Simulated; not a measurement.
# Cs2Sb2Se4, a composed functional: a self-consistent calculation at fixed positions

Program: an electronic-structure code (development build), plane waves with its own PAW datasets. The cell is a known structure type with other elements put in, then strained and with its atoms displaced. It was generated, and needn't be a real material. It carries a charge of -1 e.

## Input

Lengths are in Å, energies in eV and positions fractional. Keys for the starting density, mixing and convergence are left out.

```yaml
crystal:
  lattice:
    - [4.58988, 5.532017, -0.025168]
    - [4.575398, -5.52001, 0.016807]
    - [3.33821, 0.024701, -5.377625]
  atoms:
    - { symbol: Cs, position: [0.652356, 0.353074, 0.738601] }
    - { symbol: Cs, position: [0.366763, 0.658446, 0.23555] }
    - { symbol: Sb, position: [0.085785, 0.911894, 0.739701] }
    - { symbol: Sb, position: [0.908862, 0.083979, 0.249437] }
    - { symbol: Se, position: [0.779896, 0.874182, 0.726442] }
    - { symbol: Se, position: [0.111137, 0.210735, 0.804886] }
    - { symbol: Se, position: [0.211247, 0.11878, 0.305119] }
    - { symbol: Se, position: [0.88342, 0.772376, 0.20318] }
kpoints:
  mp_grid: { grid: [3, 3, 4], shift: [0.5, 0.5, 0.5] }
magnetization:
  spin_polarized: false
scf:
  occupations: { method: fermi_dirac, width: 0.126 }
  lower_state_search: "off"
hamiltonian:
  pseudopotentials: { kind: paw }
  xc: { exchange: r2scan, correlation: pbe }
total_charge: -1
basis:
  ecutwfc: 500
```

## Result

- Free energy: -46271.4501 eV per cell, -5783.9313 eV per atom (its zero depends on the PAW datasets)
- Energy extrapolated to zero smearing: -46271.3995 eV per cell
- Valence electrons: 113
- k-points at the start of the run: 18
- Spin: not polarised

Electrons near each atom are the smooth valence density's integral over a sphere (radii in Å: Cs 1.40, Sb 1.40, Se 1.40). The spheres may overlap, only waves up to 11 Å⁻¹ are summed, and the values aren't ionic charges.

| Atom | Electrons |
|---|---|
| Cs 1 | 6.74 |
| Cs 2 | 6.75 |
| Sb 3 | 13.76 |
| Sb 4 | 13.57 |
| Se 5 | 15.60 |
| Se 6 | 15.55 |
| Se 7 | 15.56 |
| Se 8 | 15.49 |

Long-wave Fourier components of the smooth valence density, as the integral over the cell of the density times exp(-iG·r), in electrons:

| h k l | d, Å | Re | Im |
|---|---|---|---|
| 0 1 0 | 6.369 | 41.0 | 1.37 |
| 1 0 0 | 6.358 | 41.9 | 1.46 |
| 1 -1 0 | 5.526 | 53.7 | -0.55 |
| 1 0 1 | 5.435 | -1.08 | 2.24 |
| 0 1 1 | 5.401 | 0.63 | 2.44 |
| 0 0 1 | 5.375 | 1.34 | 0.42 |
| 1 1 1 | 4.465 | -1.71 | 1.70 |
| 1 1 0 | 3.891 | 4.14 | -1.73 |
| 1 -1 1 | 3.867 | -0.04 | 3.43 |
| 1 -1 -1 | 3.838 | 1.79 | 2.09 |
| 2 0 1 | 3.480 | 44.2 | 1.25 |
| 0 2 1 | 3.466 | -46.7 | 0.28 |
| 0 1 -1 | 3.445 | -5.44 | 0.33 |
| 1 0 -1 | 3.433 | 6.75 | 1.64 |

This state isn't known to be the ground state.
